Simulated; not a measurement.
# TiCl2, PBE: a self-consistent calculation at fixed positions

Program: an electronic-structure code (development build), plane waves with its own PAW datasets. The cell is disordered. It was generated, and needn't be a real material.

## Input

Lengths are in Å, energies in eV and positions fractional. Keys for the starting density, mixing and convergence are left out.

```yaml
crystal:
  lattice:
    - [3.377718, -0.29838, -0.071522]
    - [0.164455, 4.351674, 0.104069]
    - [0.585097, 0.014663, 4.640941]
  atoms:
    - { symbol: Ti, position: [0.271613, 0.253128, 0.187155] }
    - { symbol: Cl, position: [0.734913, 0.664006, 0.502841] }
    - { symbol: Cl, position: [0.806596, 0.771677, 0.985127] }
kpoints:
  mp_grid: { grid: [5, 4, 4], shift: [0.5, 0.5, 0.0] }
magnetization:
  spin_polarized: false
scf:
  occupations: { method: fermi_dirac }
  lower_state_search: "off"
hamiltonian:
  pseudopotentials: { kind: paw }
  xc: pbe
basis:
  ecutwfc: 420
```

## Result

- Free energy: -4657.5721 eV per cell, -1552.5240 eV per atom (its zero depends on the PAW datasets)
- Energy extrapolated to zero smearing: -4657.4785 eV per cell
- Valence electrons: 26
- k-points at the start of the run: 40
- Spin: not polarised

Electrons near each atom are the smooth valence density's integral over a sphere (radii in Å: Ti 1.40, Cl 1.28). The spheres may overlap, only waves up to 11 Å⁻¹ are summed, and the values aren't ionic charges.

| Atom | Electrons |
|---|---|
| Ti 1 | 10.38 |
| Cl 2 | 6.26 |
| Cl 3 | 6.27 |

Long-wave Fourier components of the smooth valence density, as its integral over the cell times exp(-iG·r), in electrons:

| h k l | d, Å | Re | Im |
|---|---|---|---|
| 0 0 1 | 4.649 | 3.52 | -8.02 |
| 0 1 0 | 4.347 | -2.12 | 0.22 |
| 1 0 0 | 3.369 | -0.03 | 0.12 |
| 0 1 1 | 3.236 | -5.00 | -2.31 |
| 0 1 -1 | 3.118 | 9.72 | -2.60 |
| 1 0 1 | 2.875 | -5.58 | -1.90 |
| 1 -1 0 | 2.736 | 12.3 | -2.70 |
| 1 0 -1 | 2.601 | 7.04 | -3.52 |
| 1 1 0 | 2.595 | -10.8 | 0.68 |
| 1 -1 1 | 2.425 | 1.91 | -5.09 |
| 1 1 1 | 2.373 | -1.62 | 7.92 |
| 0 0 2 | 2.325 | 0.23 | -3.90 |
| 1 -1 -1 | 2.296 | 2.90 | 5.26 |
| 0 2 0 | 2.174 | -8.13 | -0.85 |

This state isn't known to be the ground state.
